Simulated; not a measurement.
# Na2P2F8, a composed functional: a self-consistent calculation at fixed positions

Program: an electronic-structure code (development build), plane waves with its own PAW datasets. The cell is a known structure type with other elements put in, at an estimated volume. It was generated, and needn't be a real material.

## Input

Lengths are in Å, energies in eV and positions fractional. Keys for the starting density, mixing and convergence are left out.

```yaml
crystal:
  lattice:
    - [5.847173, 0.0, 0.0]
    - [0.0, 4.970351, 0.0]
    - [-1.868565, 0.0, 5.545924]
  atoms:
    - { symbol: Na, position: [0.5, 0.5, 0.0] }
    - { symbol: Na, position: [0.5, 0.0, 0.5] }
    - { symbol: P, position: [0.0, 0.5, 0.5] }
    - { symbol: P, position: [0.0, 0.0, 0.0] }
    - { symbol: F, position: [0.878, 0.767, 0.66] }
    - { symbol: F, position: [0.122, 0.267, 0.84] }
    - { symbol: F, position: [0.122, 0.233, 0.34] }
    - { symbol: F, position: [0.878, 0.733, 0.16] }
    - { symbol: F, position: [0.304, 0.651, 0.615] }
    - { symbol: F, position: [0.696, 0.151, 0.885] }
    - { symbol: F, position: [0.696, 0.349, 0.385] }
    - { symbol: F, position: [0.304, 0.849, 0.115] }
kpoints:
  mp_grid: { grid: [3, 4, 3], shift: [0.5, 0.0, 0.0] }
magnetization:
  spin_polarized: false
scf:
  occupations: { method: fermi_dirac }
  lower_state_search: "off"
hamiltonian:
  pseudopotentials: { kind: paw }
  xc: { exchange: r2scan, correlation: pbe }
basis:
  ecutwfc: 500
```

## Result

- Free energy: -10975.7506 eV per cell, -914.6459 eV per atom (its zero depends on the PAW datasets)
- Energy extrapolated to zero smearing: -10975.7503 eV per cell
- Valence electrons: 84
- k-points at the start of the run: 15
- Spin: not polarised

Electrons near each atom are the smooth valence density's integral over a sphere (radii in Å: Na 1.40, P 1.39, F 0.96). The spheres may overlap, only waves up to 11 Å⁻¹ are summed, and the values aren't ionic charges.

| Atom | Electrons |
|---|---|
| Na 1 | 8.33 |
| Na 2 | 8.33 |
| P 3 | 5.03 |
| P 4 | 5.03 |
| F 5 | 6.74 |
| F 6 | 6.74 |
| F 7 | 6.74 |
| F 8 | 6.74 |
| F 9 | 6.77 |
| F 10 | 6.77 |
| F 11 | 6.77 |
| F 12 | 6.77 |

Long-wave Fourier components of the smooth valence density, as its integral over the cell times exp(-iG·r), in electrons:

| h k l | d, Å | Re | Im |
|---|---|---|---|
| 1 0 0 | 5.541 | 0.94 | 0.00 |
| 0 1 1 | 3.701 | -0.85 | 0.00 |
| 0 1 -1 | 3.701 | -0.85 | 0.00 |
| 1 1 0 | 3.700 | 1.99 | 0.00 |
| 1 -1 0 | 3.700 | -1.99 | 0.00 |
| 1 1 -1 | 3.434 | 23.4 | 0.00 |
| 1 -1 -1 | 3.434 | 23.4 | 0.00 |
| 1 0 -2 | 2.874 | -11.2 | 0.00 |
| 1 1 1 | 2.813 | 2.51 | 0.00 |
| 1 -1 1 | 2.813 | 2.51 | 0.00 |
| 0 0 2 | 2.773 | 9.12 | 0.00 |
| 2 0 0 | 2.771 | -0.27 | 0.00 |
| 1 1 -2 | 2.488 | 0.24 | 0.00 |
| 1 -1 -2 | 2.488 | -0.24 | 0.00 |

This state isn't known to be the ground state.
